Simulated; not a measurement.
# TlPb, HSE06: a self-consistent calculation at fixed positions

Program: an electronic-structure code (development build), plane waves with its own PAW datasets. The cell is a known structure type with other elements put in, then strained and with its atoms displaced. It was generated, and needn't be a real material.

## Input

Lengths are in Å, energies in eV and positions fractional. Keys for the starting density, mixing and convergence are left out.

```yaml
crystal:
  lattice:
    - [3.916196, -0.02275, 0.002396]
    - [-0.02275, 3.934661, 0.083649]
    - [0.002396, 0.083649, 3.819592]
  atoms:
    - { symbol: Tl, position: [0.020023, 0.01101, 0.980768] }
    - { symbol: Pb, position: [0.507931, 0.502833, 0.534785] }
kpoints:
  mp_grid: { grid: [3, 3, 3], shift: [0, 0, 0] }
magnetization:
  spin_polarized: false
scf:
  occupations: { method: fermi_dirac }
hamiltonian:
  pseudopotentials: { kind: paw }
  xc: hse06
basis:
  ecutwfc: 420
```

## Result

The hybrid ran on the mesh above. Its free energy and density were then corrected to a 5×5×5 mesh, by adding the change that a PBE run showed between the two meshes.

- Free energy: -23357.5959 eV per cell, -11678.7979 eV per atom (its zero depends on the PAW datasets)
- Valence electrons: 27
- k-points at the start of the run: 14
- Spin: not polarised

Electrons near each atom are the smooth valence density's integral over a sphere (radii in Å: Tl 1.40, Pb 1.40). The spheres may overlap, only waves up to 11 Å⁻¹ are summed, and the values aren't ionic charges.

| Atom | Electrons |
|---|---|
| Tl 1 | 11.27 |
| Pb 2 | 11.95 |

Long-wave Fourier components of the smooth valence density, as its integral over the cell times exp(-iG·r), in electrons:

| h k l | d, Å | Re | Im |
|---|---|---|---|
| 0 1 0 | 3.932 | -0.67 | -0.44 |
| 1 0 0 | 3.916 | -0.70 | -0.63 |
| 0 0 1 | 3.817 | -0.47 | 3.02 |
| 0 1 1 | 2.800 | 13.1 | -1.29 |
| 1 -1 0 | 2.791 | 13.2 | -0.58 |
| 1 1 0 | 2.759 | 12.9 | -1.67 |
| 1 0 1 | 2.736 | 12.7 | -1.81 |
| 1 0 -1 | 2.731 | 12.6 | -0.39 |
| 0 1 -1 | 2.681 | 12.4 | 0.16 |
| 1 -1 -1 | 2.285 | -0.46 | -1.83 |
| 1 1 1 | 2.270 | -0.28 | 1.13 |
| 1 -1 1 | 2.222 | -0.33 | 1.55 |
| 1 1 -1 | 2.203 | -0.65 | -2.16 |
| 0 2 0 | 1.966 | 7.82 | -0.66 |

This state isn't known to be the ground state.
